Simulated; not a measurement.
# ScSe, HSE06: a self-consistent calculation at fixed positions

Program: an electronic-structure code (development build), plane waves with its own PAW datasets. The cell is a known structure type with other elements put in, then strained and with its atoms displaced. It was generated, and needn't be a real material.

## Input

Lengths are in Å, energies in eV and positions fractional. Keys for the starting density, mixing and convergence are left out.

```yaml
crystal:
  lattice:
    - [-0.006706, 2.601812, 2.654516]
    - [2.576251, -0.026322, 2.674132]
    - [2.588618, 2.633795, -0.038689]
  atoms:
    - { symbol: Sc, position: [0.508647, 0.531683, 0.475995] }
    - { symbol: Se, position: [0.019442, 0.949642, 0.046648] }
kpoints:
  mp_grid: { grid: [4, 4, 4], shift: [0, 0, 0] }
magnetization:
  spin_polarized: false
scf:
  occupations: { method: fermi_dirac }
hamiltonian:
  pseudopotentials: { kind: paw }
  xc: hse06
basis:
  ecutwfc: 420
```

## Result

The hybrid ran on the mesh above. Its free energy and density were then corrected to a 6×6×6 mesh, by adding the change that a PBE run showed between the two meshes.

- Free energy: -7609.3992 eV per cell, -3804.6996 eV per atom (its zero depends on the PAW datasets)
- Valence electrons: 27
- k-points at the start of the run: 36
- Spin: not polarised

Electrons near each atom are the smooth valence density's integral over a sphere (radii in Å: Sc 1.40, Se 1.40). The spheres may overlap, only waves up to 11 Å⁻¹ are summed, and the values aren't ionic charges.

| Atom | Electrons |
|---|---|
| Sc 1 | 9.81 |
| Se 2 | 15.48 |

Long-wave Fourier components of the smooth valence density, as the integral over the cell of the density times exp(-iG·r), in electrons:

| h k l | d, Å | Re | Im |
|---|---|---|---|
| 0 0 1 | 3.071 | 4.25 | -4.23 |
| 0 1 0 | 3.052 | 4.22 | 4.77 |
| 1 0 0 | 3.023 | 4.58 | -1.00 |
| 1 1 1 | 3.013 | 4.62 | -0.43 |
| 1 1 0 | 2.683 | 15.4 | 0.49 |
| 1 0 1 | 2.631 | 14.6 | -3.45 |
| 0 1 1 | 2.586 | 15.3 | -0.04 |
| 0 1 -1 | 1.899 | 9.60 | 2.95 |
| 1 0 -1 | 1.869 | 10.7 | 0.49 |
| 2 1 1 | 1.858 | 10.6 | -2.15 |
| 1 2 1 | 1.855 | 10.5 | 0.48 |
| 1 1 2 | 1.846 | 10.2 | -2.57 |
| 1 -1 0 | 1.842 | 10.0 | -2.53 |
| 1 1 -1 | 1.623 | 2.76 | 4.01 |

This state isn't known to be the ground state.
